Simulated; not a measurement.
# Sn2Co2Nb2, a composed functional: a self-consistent calculation at fixed positions

Program: an electronic-structure code (development build), plane waves with its own PAW datasets. The cell is a crystal's, with a point defect. It was generated, and needn't be a real material.

## Input

Lengths are in Å, energies in eV and positions fractional. Keys for the starting density, mixing and convergence are left out.

```yaml
crystal:
  lattice:
    - [-2.867553, 5.733211, 2.866373]
    - [2.867321, -0.000394, 2.866929]
    - [2.867681, 2.867047, -0.000754]
  atoms:
    - { symbol: Sn, position: [0.255667, 0.743676, 0.493136] }
    - { symbol: Co, position: [0.754477, 0.254766, 0.496204] }
    - { symbol: Nb, position: [0.00456, 0.995473, 0.006326] }
    - { symbol: Nb, position: [0.493893, 0.494002, 0.004511] }
    - { symbol: Sn, position: [0.115999, 0.358066, 0.273773] }
    - { symbol: Co, position: [0.620976, 0.870126, 0.247395] }
kpoints:
  mp_grid: { grid: [2, 3, 3], shift: [0, 0, 0] }
magnetization:
  spin_polarized: false
scf:
  occupations: { method: fermi_dirac, width: 0.0585 }
hamiltonian:
  pseudopotentials: { kind: paw }
  xc: { exchange: pbe, correlation: pbe, exx: { coeff: 0.223 } }
basis:
  ecutwfc: 420
```

## Result

The hybrid ran on the mesh above. Its free energy and density were then corrected to a 3×5×5 mesh, by adding the change that a PBE run showed between the two meshes.

- Free energy: -31400.6478 eV per cell, -5233.4413 eV per atom (its zero depends on the PAW datasets)
- Valence electrons: 88
- k-points at the start of the run: 10
- Spin: not polarised

Electrons near each atom are the smooth valence density's integral over a sphere (radii in Å: Sn 1.40, Co 1.39, Nb 1.40). The spheres may overlap, only waves up to 11 Å⁻¹ are summed, and the values aren't ionic charges.

| Atom | Electrons |
|---|---|
| Sn 1 | 13.01 |
| Co 2 | 16.80 |
| Nb 3 | 11.87 |
| Nb 4 | 11.49 |
| Sn 5 | 13.56 |
| Co 6 | 17.32 |

Long-wave Fourier components of the smooth valence density, as the integral over the cell of the density times exp(-iG·r), in electrons:

| h k l | d, Å | Re | Im |
|---|---|---|---|
| 1 0 0 | 6.621 | -2.35 | 5.77 |
| 1 0 1 | 3.458 | 2.08 | -0.90 |
| 0 1 0 | 3.458 | 2.87 | -1.73 |
| 0 1 1 | 3.458 | 4.78 | 1.90 |
| 0 0 1 | 3.312 | -8.17 | -23.2 |
| 1 -1 0 | 3.311 | -6.53 | 22.3 |
| 2 0 0 | 3.311 | -5.30 | -20.6 |
| 1 1 1 | 3.310 | -8.15 | 22.2 |
| 1 -1 -1 | 2.868 | 12.7 | -1.67 |
| 1 1 0 | 2.867 | 12.9 | -2.21 |
| 2 0 1 | 2.867 | 12.8 | -1.51 |
| 1 0 -1 | 2.632 | -4.18 | -7.23 |
| 2 -1 0 | 2.631 | -2.45 | -8.68 |
| 2 1 1 | 2.631 | -3.39 | -9.07 |

This state isn't known to be the ground state. Spin polarisation was switched off, and a magnetic state may lie much lower.
